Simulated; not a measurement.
# CH3, a composed functional: a self-consistent calculation at fixed positions

Program: an electronic-structure code (development build), plane waves with its own PAW datasets. The system is an isolated atom, molecule or cluster in a periodic box.

## Input

Lengths are in Å, energies in eV and positions fractional. Keys for the starting density, mixing and convergence are left out.

```yaml
crystal:
  lattice:
    - [10.511627, 0.0, 0.0]
    - [0.0, 10.474707, 0.0]
    - [0.0, 0.0, 9.797815]
  atoms:
    - { symbol: C, position: [0.528964198, 0.471051228, 0.465359383], spin: 1.0 }
    - { symbol: H, position: [0.575832194, 0.424881186, 0.534640617] }
    - { symbol: H, position: [0.424167806, 0.466811906, 0.476935668] }
    - { symbol: H, position: [0.550443893, 0.575118814, 0.482390086] }
kpoints:
  mp_grid: { grid: [1, 1, 1], shift: [0, 0, 0] }
magnetization:
  spin_polarized: true
scf:
  occupations: { method: gaussian, width: 0.0852 }
hamiltonian:
  pseudopotentials: { kind: paw }
  xc:
    exchange: pbe
    correlation: pbe
    exx: { coeff: 0.152, omega: 0.204 }
basis:
  ecutwfc: 420
```

## Result

- Free energy: -296.7013 eV per cell, -74.1753 eV per atom (its zero depends on the PAW datasets)
- Valence electrons: 7
- k-points at the start of the run: 1
- Spin: collinear
- Total spin moment of the cell: about 1.0 μB

Electrons near each atom are the smooth valence density's integral over a sphere (radii in Å: C 1.06, H 0.66). The spheres may overlap, only waves up to 11 Å⁻¹ are summed, and the values aren't ionic charges. The spin moments are the program's own, from other spheres that don't overlap.

| Atom | Electrons | Spin moment, μB |
|---|---|---|
| C 1 | 4.26 | 0.13 |
| H 2 | 1.04 | 0.00 |
| H 3 | 0.85 | 0.00 |
| H 4 | 0.83 | 0.00 |

Long-wave Fourier components of the smooth valence density, as its integral over the cell times exp(-iG·r), in electrons:

| h k l | d, Å | Re | Im |
|---|---|---|---|
| 1 0 0 | 10.512 | -6.40 | 1.01 |
| 0 1 0 | 10.475 | -6.42 | -0.91 |
| 0 0 1 | 9.798 | -6.52 | -0.92 |
| 1 1 0 | 7.420 | 5.97 | -0.08 |
| 1 -1 0 | 7.420 | 5.79 | -1.71 |
| 1 0 1 | 7.167 | 6.01 | -0.07 |
| 1 0 -1 | 7.167 | 5.92 | -1.79 |
| 0 1 1 | 7.155 | 5.93 | 1.70 |
| 0 1 -1 | 7.155 | 6.04 | -0.03 |
| 1 1 1 | 5.915 | -5.56 | -0.70 |
| 1 1 -1 | 5.915 | -5.57 | 0.85 |
| 1 -1 1 | 5.915 | -5.50 | 0.74 |
| 1 -1 -1 | 5.915 | -5.30 | 2.42 |
| 2 0 0 | 5.256 | 4.87 | -1.71 |

This state isn't known to be the ground state.
